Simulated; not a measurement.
# CsFe2BrSb, PBE: a self-consistent calculation at fixed positions

Program: an electronic-structure code (development build), plane waves with its own PAW datasets. The cell is a crystal's, with a point defect. It was generated, and needn't be a real material.

## Input

Lengths are in Å, energies in eV and positions fractional. Keys for the starting density, mixing and convergence are left out.

```yaml
crystal:
  lattice:
    - [-0.028587, 4.265073, 0.008683]
    - [4.300743, -0.028587, -0.027397]
    - [2.185975, 2.10243, -7.667213]
  atoms:
    - { symbol: Cs, position: [0.987235, 0.969553, 0.011061] }
    - { symbol: Fe, position: [0.751918, 0.2273, 0.510823] }
    - { symbol: Fe, position: [0.249929, 0.749598, 0.495402] }
    - { symbol: Br, position: [0.376353, 0.363384, 0.266309] }
    - { symbol: Sb, position: [0.614117, 0.657065, 0.738948] }
kpoints:
  mp_grid: { grid: [5, 4, 3], shift: [0.5, 0.5, 0.0] }
magnetization:
  spin_polarized: false
scf:
  occupations: { method: fermi_dirac }
  lower_state_search: "off"
hamiltonian:
  pseudopotentials: { kind: paw }
  xc: pbe
basis:
  ecutwfc: 420
```

## Result

- Free energy: -23896.9478 eV per cell, -4779.3896 eV per atom (its zero depends on the PAW datasets)
- Energy extrapolated to zero smearing: -23896.7297 eV per cell
- Valence electrons: 63
- k-points at the start of the run: 30
- Spin: not polarised

Electrons near each atom are the smooth valence density's integral over a sphere (radii in Å: Cs 1.40, Fe 1.40, Br 1.40, Sb 1.40). The spheres may overlap, only waves up to 11 Å⁻¹ are summed, and the values aren't ionic charges.

| Atom | Electrons |
|---|---|
| Cs 1 | 6.70 |
| Fe 2 | 15.17 |
| Fe 3 | 15.13 |
| Br 4 | 6.04 |
| Sb 5 | 13.08 |

Long-wave Fourier components of the smooth valence density, as its integral over the cell times exp(-iG·r), in electrons:

| h k l | d, Å | Re | Im |
|---|---|---|---|
| 0 0 1 | 7.657 | -24.4 | 7.73 |
| 0 1 1 | 4.154 | -7.57 | -3.01 |
| 0 1 0 | 4.126 | -2.33 | 7.00 |
| 1 0 0 | 4.113 | -6.45 | 4.63 |
| 1 0 1 | 4.104 | -6.00 | -5.34 |
| 0 0 2 | 3.829 | 15.4 | -2.46 |
| 0 1 2 | 3.310 | 11.8 | -4.94 |
| 1 0 -1 | 3.279 | 13.7 | 5.14 |
| 0 1 -1 | 3.268 | 11.3 | 3.37 |
| 1 0 2 | 3.267 | 16.5 | -3.71 |
| 1 -1 0 | 3.048 | -8.17 | 3.64 |
| 1 1 1 | 3.008 | -8.09 | -1.17 |
| 1 -1 -1 | 2.844 | 26.4 | -7.10 |
| 1 -1 1 | 2.821 | 21.1 | 2.77 |

This state isn't known to be the ground state.
